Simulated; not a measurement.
# TbB2, a composed functional: a self-consistent calculation at fixed positions

Program: an electronic-structure code (development build), plane waves with its own PAW datasets. The cell is a known structure type with other elements put in, at an estimated volume. It was generated, and needn't be a real material.

## Input

Lengths are in Å, energies in eV and positions fractional. Keys for the starting density, mixing and convergence are left out.

```yaml
crystal:
  lattice:
    - [1.607782, 2.78476, 0.0]
    - [-1.607782, 2.78476, 0.0]
    - [0.0, 0.0, 3.985495]
  atoms:
    - { symbol: Tb, position: [0.0, 0.0, 0.0] }
    - { symbol: B, position: [0.3333, 0.3334, 0.5] }
    - { symbol: B, position: [0.6666, 0.6667, 0.5] }
kpoints:
  mp_grid: { grid: [6, 6, 5], shift: [0.0, 0.0, 0.5] }
magnetization:
  spin_polarized: false
scf:
  occupations: { method: fermi_dirac }
  lower_state_search: "off"
hamiltonian:
  pseudopotentials: { kind: paw }
  xc: { exchange: pbe, correlation: pbe }
basis:
  ecutwfc: 420
```

## Result

- Free energy: -10252.0005 eV per cell, -3417.3335 eV per atom (its zero depends on the PAW datasets)
- Energy extrapolated to zero smearing: -10251.6688 eV per cell
- Valence electrons: 25
- k-points at the start of the run: 39
- Spin: not polarised

Electrons near each atom are the smooth valence density's integral over a sphere (radii in Å: Tb 1.40, B 1.15). The spheres may overlap, only waves up to 11 Å⁻¹ are summed, and the values aren't ionic charges.

| Atom | Electrons |
|---|---|
| Tb 1 | 17.12 |
| B 2 | 3.00 |
| B 3 | 3.00 |

Long-wave Fourier components of the smooth valence density, as its integral over the cell times exp(-iG·r), in electrons:

| h k l | d, Å | Re | Im |
|---|---|---|---|
| 0 0 1 | 3.986 | 10.0 | 0.00 |
| 1 0 0 | 2.785 | 9.68 | 0.00 |
| 0 1 0 | 2.785 | 9.68 | 0.00 |
| 1 1 0 | 2.785 | 9.68 | 0.00 |
| 1 0 1 | 2.283 | 9.79 | 0.00 |
| 1 0 -1 | 2.283 | 9.79 | 0.00 |
| 0 1 1 | 2.283 | 9.79 | 0.00 |
| 0 1 -1 | 2.283 | 9.79 | 0.00 |
| 1 1 1 | 2.283 | 9.79 | 0.00 |
| 1 1 -1 | 2.283 | 9.79 | 0.00 |
| 0 0 2 | 1.993 | 8.48 | 0.00 |
| 0 1 2 | 1.621 | 5.32 | 0.00 |
| 0 1 -2 | 1.621 | 5.32 | 0.00 |
| 1 0 2 | 1.621 | 5.32 | 0.00 |

This state isn't known to be the ground state.
